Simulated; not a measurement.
# Nb2Hg2As2, LDA: a self-consistent calculation at fixed positions

Program: an electronic-structure code (development build), plane waves with its own PAW datasets. The cell is a known structure type with other elements put in, then strained and with its atoms displaced. It was generated, and needn't be a real material.

## Input

Lengths are in Å, energies in eV and positions fractional. Keys for the starting density, mixing and convergence are left out.

```yaml
crystal:
  lattice:
    - [3.957613, -0.046594, 0.051933]
    - [-0.046594, 3.935828, 0.033483]
    - [0.105856, 0.068248, 7.849822]
  atoms:
    - { symbol: Nb, position: [0.97768, 0.503059, 0.290645] }
    - { symbol: Nb, position: [0.492029, 0.98679, 0.708243] }
    - { symbol: Hg, position: [0.006559, 0.991817, 0.006745] }
    - { symbol: Hg, position: [0.504978, 0.505104, 0.006633] }
    - { symbol: As, position: [0.997605, 0.501529, 0.63357] }
    - { symbol: As, position: [0.492786, 0.98666, 0.355246] }
kpoints:
  mp_grid: { grid: [5, 5, 3], shift: [0.5, 0.5, 0.5] }
magnetization:
  spin_polarized: false
scf:
  occupations: { method: fermi_dirac, width: 0.024 }
  lower_state_search: "off"
hamiltonian:
  pseudopotentials: { kind: paw }
  xc: lda
basis:
  ecutwfc: 420
```

## Result

- Free energy: -45476.8222 eV per cell, -7579.4704 eV per atom (its zero depends on the PAW datasets)
- Energy extrapolated to zero smearing: -45476.8159 eV per cell
- Valence electrons: 96
- k-points at the start of the run: 38
- Spin: not polarised

Electrons near each atom are the smooth valence density's integral over a sphere (radii in Å: Nb 1.40, Hg 1.40, As 1.40). The spheres may overlap, only waves up to 11 Å⁻¹ are summed, and the values aren't ionic charges.

| Atom | Electrons |
|---|---|
| Nb 1 | 11.16 |
| Nb 2 | 11.08 |
| Hg 3 | 18.79 |
| Hg 4 | 18.79 |
| As 5 | 14.07 |
| As 6 | 14.07 |

Long-wave Fourier components of the smooth valence density, as its integral over the cell times exp(-iG·r), in electrons:

| h k l | d, Å | Re | Im |
|---|---|---|---|
| 0 0 1 | 7.847 | 13.1 | -2.20 |
| 1 0 0 | 3.956 | -0.05 | 0.28 |
| 0 1 0 | 3.934 | -0.11 | 3.25 |
| 0 0 2 | 3.923 | 10.9 | -2.90 |
| 1 0 1 | 3.571 | 0.42 | 1.61 |
| 0 1 1 | 3.542 | 0.78 | -1.39 |
| 1 0 -1 | 3.495 | -1.47 | -1.95 |
| 0 1 -1 | 3.493 | 0.34 | 2.09 |
| 1 0 2 | 2.824 | 1.29 | -13.3 |
| 1 -1 0 | 2.824 | -8.19 | -1.76 |
| 0 1 2 | 2.803 | -1.67 | 12.9 |
| 1 1 0 | 2.757 | -7.85 | -3.44 |
| 0 1 -2 | 2.754 | -0.84 | -12.3 |
| 1 0 -2 | 2.749 | 1.31 | 12.1 |

This state isn't known to be the ground state.
